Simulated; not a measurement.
# Be20Au4, LDA: a self-consistent calculation at fixed positions

Program: an electronic-structure code (development build), plane waves with its own PAW datasets. The cell is a slab in vacuum. It was generated, and needn't be a real material.

## Input

Lengths are in Å, energies in eV and positions fractional. Keys for the starting density, mixing and convergence are left out.

```yaml
crystal:
  lattice:
    - [4.527649, 0.0, 0.0]
    - [2.306526, 3.791329, 0.0]
    - [0.0, 0.0, 23.782982]
  atoms:
    - { symbol: Be, position: [0.754998, 0.630873, 0.023113] }
    - { symbol: Be, position: [0.973429, 0.076074, 0.177496] }
    - { symbol: Be, position: [0.328533, 0.399101, 0.325079] }
    - { symbol: Be, position: [0.666876, 0.705498, 0.476955] }
    - { symbol: Be, position: [0.206977, 0.693671, 0.027004] }
    - { symbol: Be, position: [0.488899, 0.007633, 0.179664] }
    - { symbol: Be, position: [0.815769, 0.385687, 0.315495] }
    - { symbol: Be, position: [0.137417, 0.757537, 0.466203] }
    - { symbol: Be, position: [0.837289, 0.899511, 0.103272] }
    - { symbol: Be, position: [0.181982, 0.202831, 0.259176] }
    - { symbol: Be, position: [0.446307, 0.600248, 0.399004] }
    - { symbol: Be, position: [0.725942, 0.994236, 0.557963] }
    - { symbol: Be, position: [0.700798, 0.202017, 0.02961] }
    - { symbol: Be, position: [0.006118, 0.516983, 0.189647] }
    - { symbol: Be, position: [0.373384, 0.898932, 0.324429] }
    - { symbol: Be, position: [0.646909, 0.206308, 0.481459] }
    - { symbol: Au, position: [0.105925, 0.239968, 0.084277] }
    - { symbol: Au, position: [0.514004, 0.589623, 0.23856] }
    - { symbol: Au, position: [0.840655, 0.949253, 0.38646] }
    - { symbol: Au, position: [0.093592, 0.237663, 0.530166] }
    - { symbol: Be, position: [0.468519, 0.603902, 0.117271] }
    - { symbol: Be, position: [0.80888, 0.933687, 0.26797] }
    - { symbol: Be, position: [0.128367, 0.271227, 0.433999] }
    - { symbol: Be, position: [0.445089, 0.666729, 0.582794] }
kpoints:
  mp_grid: { grid: [5, 5, 1], shift: [0.5, 0.5, 0.0] }
magnetization:
  spin_polarized: false
scf:
  occupations: { method: cold, width: 0.0176 }
  lower_state_search: "off"
hamiltonian:
  pseudopotentials: { kind: paw }
  xc: lda
basis:
  ecutwfc: 420
```

## Result

- Free energy: -53218.0582 eV per cell, -2217.4191 eV per atom (its zero depends on the PAW datasets)
- Energy extrapolated to zero smearing: -53218.0581 eV per cell
- Valence electrons: 116
- k-points at the start of the run: 13
- Spin: not polarised

Electrons near each atom are the smooth valence density's integral over a sphere (radii in Å: Be 1.31, Au 1.40). The spheres may overlap, only waves up to 11 Å⁻¹ are summed, and the values aren't ionic charges.

| Atom | Electrons |
|---|---|
| Be 1 | 2.05 |
| Be 2 | 2.17 |
| Be 3 | 2.21 |
| Be 4 | 2.21 |
| Be 5 | 1.88 |
| Be 6 | 2.26 |
| Be 7 | 2.47 |
| Be 8 | 2.40 |
| Be 9 | 2.12 |
| Be 10 | 2.56 |
| Be 11 | 2.26 |
| Be 12 | 1.75 |
| Be 13 | 2.09 |
| Be 14 | 2.21 |
| Be 15 | 2.37 |
| Be 16 | 2.31 |
| Au 17 | 18.11 |
| Au 18 | 18.24 |
| Au 19 | 18.08 |
| Au 20 | 18.02 |
| Be 21 | 1.72 |
| Be 22 | 1.82 |
| Be 23 | 1.89 |
| Be 24 | 1.31 |

Long-wave Fourier components of the smooth valence density, as its integral over the cell times exp(-iG·r), in electrons:

| h k l | d, Å | Re | Im |
|---|---|---|---|
| 0 0 1 | 23.783 | -19.5 | -56.3 |
| 0 0 2 | 11.892 | 15.1 | -9.78 |
| 0 0 3 | 7.928 | -10.9 | -7.60 |
| 0 0 4 | 5.946 | 7.10 | -18.7 |
| 0 0 5 | 4.757 | -3.29 | -4.64 |
| 0 0 6 | 3.964 | -24.2 | -30.1 |
| 1 1 0 | 3.907 | 0.96 | -18.4 |
| 1 0 0 | 3.868 | 15.2 | -1.90 |
| 1 1 1 | 3.855 | -5.82 | -17.8 |
| 1 1 -1 | 3.855 | 1.89 | 1.82 |
| 1 0 1 | 3.818 | -1.50 | -2.60 |
| 1 0 -1 | 3.818 | -12.2 | -12.3 |
| 0 1 0 | 3.791 | 3.73 | -14.5 |
| 0 1 1 | 3.744 | -5.84 | 1.64 |

This state isn't known to be the ground state.
